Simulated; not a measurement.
# LuAl8Fe4, PBE: a self-consistent calculation at fixed positions

Program: an electronic-structure code (development build), plane waves with its own PAW datasets. The cell matches entry 8104154 of the Crystallography Open Database, at 1.020 times its volume per atom.

## Input

Lengths are in Å, energies in eV and positions fractional. Keys for the starting density, mixing and convergence are left out.

```yaml
crystal:
  lattice:
    - [0.0, 0.0, 5.077625]
    - [4.391797, -4.391797, 2.538813]
    - [4.391797, 4.391797, -2.538813]
  atoms:
    - { symbol: Lu, position: [0.0, 0.0, 0.0] }
    - { symbol: Al, position: [0.5, 0.7807, 0.7807] }
    - { symbol: Al, position: [0.2807, 0.2193, 0.7807] }
    - { symbol: Al, position: [0.5, 0.2193, 0.2193] }
    - { symbol: Al, position: [0.7193, 0.7807, 0.2193] }
    - { symbol: Al, position: [0.0, 0.34049, 0.34049] }
    - { symbol: Al, position: [0.34049, 0.65951, 0.34049] }
    - { symbol: Al, position: [0.0, 0.65951, 0.65951] }
    - { symbol: Al, position: [0.65951, 0.34049, 0.65951] }
    - { symbol: Fe, position: [0.5, 0.0, 0.5] }
    - { symbol: Fe, position: [0.5, 0.5, 0.0] }
    - { symbol: Fe, position: [0.0, 0.0, 0.5] }
    - { symbol: Fe, position: [0.0, 0.5, 0.0] }
kpoints:
  mp_grid: { grid: [4, 3, 3], shift: [0.5, 0.5, 0.5] }
magnetization:
  spin_polarized: false
scf:
  occupations: { method: gaussian, width: 0.1281 }
  lower_state_search: "off"
hamiltonian:
  pseudopotentials: { kind: paw }
  xc: pbe
basis:
  ecutwfc: 420
```

## Result

- Free energy: -36958.9233 eV per cell, -2842.9941 eV per atom (its zero depends on the PAW datasets)
- Energy extrapolated to zero smearing: -36958.8376 eV per cell
- Valence electrons: 113
- k-points at the start of the run: 12
- Spin: not polarised

Electrons near each atom are the smooth valence density's integral over a sphere (radii in Å: Lu 1.40, Al 1.40, Fe 1.40). The spheres may overlap, only waves up to 11 Å⁻¹ are summed, and the values aren't ionic charges.

| Atom | Electrons |
|---|---|
| Lu 1 | 22.89 |
| Al 2 | 2.39 |
| Al 3 | 2.39 |
| Al 4 | 2.39 |
| Al 5 | 2.39 |
| Al 6 | 2.22 |
| Al 7 | 2.22 |
| Al 8 | 2.22 |
| Al 9 | 2.22 |
| Fe 10 | 15.92 |
| Fe 11 | 15.92 |
| Fe 12 | 15.92 |
| Fe 13 | 15.92 |

Long-wave Fourier components of the smooth valence density, as its integral over the cell times exp(-iG·r), in electrons:

| h k l | d, Å | Re | Im |
|---|---|---|---|
| 0 0 1 | 6.211 | 19.6 | 0.00 |
| 0 1 0 | 6.211 | 19.6 | 0.00 |
| 1 0 0 | 4.396 | 18.4 | 0.00 |
| 1 0 -1 | 4.396 | 18.4 | 0.00 |
| 1 1 0 | 4.396 | 18.4 | 0.00 |
| 1 1 -1 | 4.396 | 18.4 | 0.00 |
| 0 1 1 | 4.392 | -32.1 | 0.00 |
| 0 1 -1 | 4.392 | -32.1 | 0.00 |
| 1 0 1 | 3.107 | 17.2 | 0.00 |
| 1 0 -2 | 3.107 | 17.2 | 0.00 |
| 1 1 1 | 3.107 | 17.2 | 0.00 |
| 1 1 -2 | 3.107 | 17.2 | 0.00 |
| 1 2 0 | 3.107 | 17.2 | 0.00 |
| 1 2 -1 | 3.107 | 17.2 | 0.00 |

This state isn't known to be the ground state.
